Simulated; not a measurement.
# Ag2SnGe, PBE: a self-consistent calculation at fixed positions

Program: an electronic-structure code (development build), plane waves with its own PAW datasets. The cell is a known structure type with other elements put in, then strained and with its atoms displaced. It was generated, and needn't be a real material.

## Input

Lengths are in Å, energies in eV and positions fractional. Keys for the starting density, mixing and convergence are left out.

```yaml
crystal:
  lattice:
    - [0.001564, 3.273179, 3.270734]
    - [3.274102, -0.000801, 3.273098]
    - [3.271008, 3.272449, 0.002294]
  atoms:
    - { symbol: Ag, position: [0.282845, 0.225362, 0.227179] }
    - { symbol: Ag, position: [0.678453, 0.792824, 0.744074] }
    - { symbol: Sn, position: [0.555188, 0.410817, 0.550949] }
    - { symbol: Ge, position: [0.951466, 0.023537, 0.05842] }
kpoints:
  mp_grid: { grid: [5, 5, 5], shift: [0.0, 0.0, 0.0] }
magnetization:
  spin_polarized: false
scf:
  occupations: { method: fermi_dirac }
  lower_state_search: "off"
hamiltonian:
  pseudopotentials: { kind: paw }
  xc: pbe
basis:
  ecutwfc: 420
```

## Result

- Free energy: -25497.9358 eV per cell, -6374.4839 eV per atom (its zero depends on the PAW datasets)
- Energy extrapolated to zero smearing: -25497.9120 eV per cell
- Valence electrons: 66
- k-points at the start of the run: 63
- Spin: not polarised

Electrons near each atom are the smooth valence density's integral over a sphere (radii in Å: Ag 1.40, Sn 1.40, Ge 1.40). The spheres may overlap, only waves up to 11 Å⁻¹ are summed, and the values aren't ionic charges.

| Atom | Electrons |
|---|---|
| Ag 1 | 18.30 |
| Ag 2 | 18.36 |
| Sn 3 | 12.57 |
| Ge 4 | 12.99 |

Long-wave Fourier components of the smooth valence density, as its integral over the cell times exp(-iG·r), in electrons:

| h k l | d, Å | Re | Im |
|---|---|---|---|
| 0 1 0 | 3.780 | 8.63 | -7.08 |
| 1 1 1 | 3.779 | 2.77 | -0.94 |
| 1 0 0 | 3.777 | -8.02 | 5.39 |
| 0 0 1 | 3.776 | 2.46 | -0.71 |
| 1 0 1 | 3.273 | -8.17 | -11.5 |
| 0 1 1 | 3.272 | -8.48 | -3.76 |
| 1 1 0 | 3.271 | -7.95 | 1.75 |
| 1 2 1 | 2.315 | 32.9 | 1.79 |
| 1 -1 0 | 2.314 | 28.0 | 1.70 |
| 0 1 -1 | 2.314 | 31.4 | 3.61 |
| 2 1 1 | 2.314 | 31.5 | 3.08 |
| 1 1 2 | 2.313 | 31.8 | -2.12 |
| 1 0 -1 | 2.312 | 31.1 | 5.44 |
| 1 -1 1 | 1.974 | -1.93 | 3.35 |

This state isn't known to be the ground state.
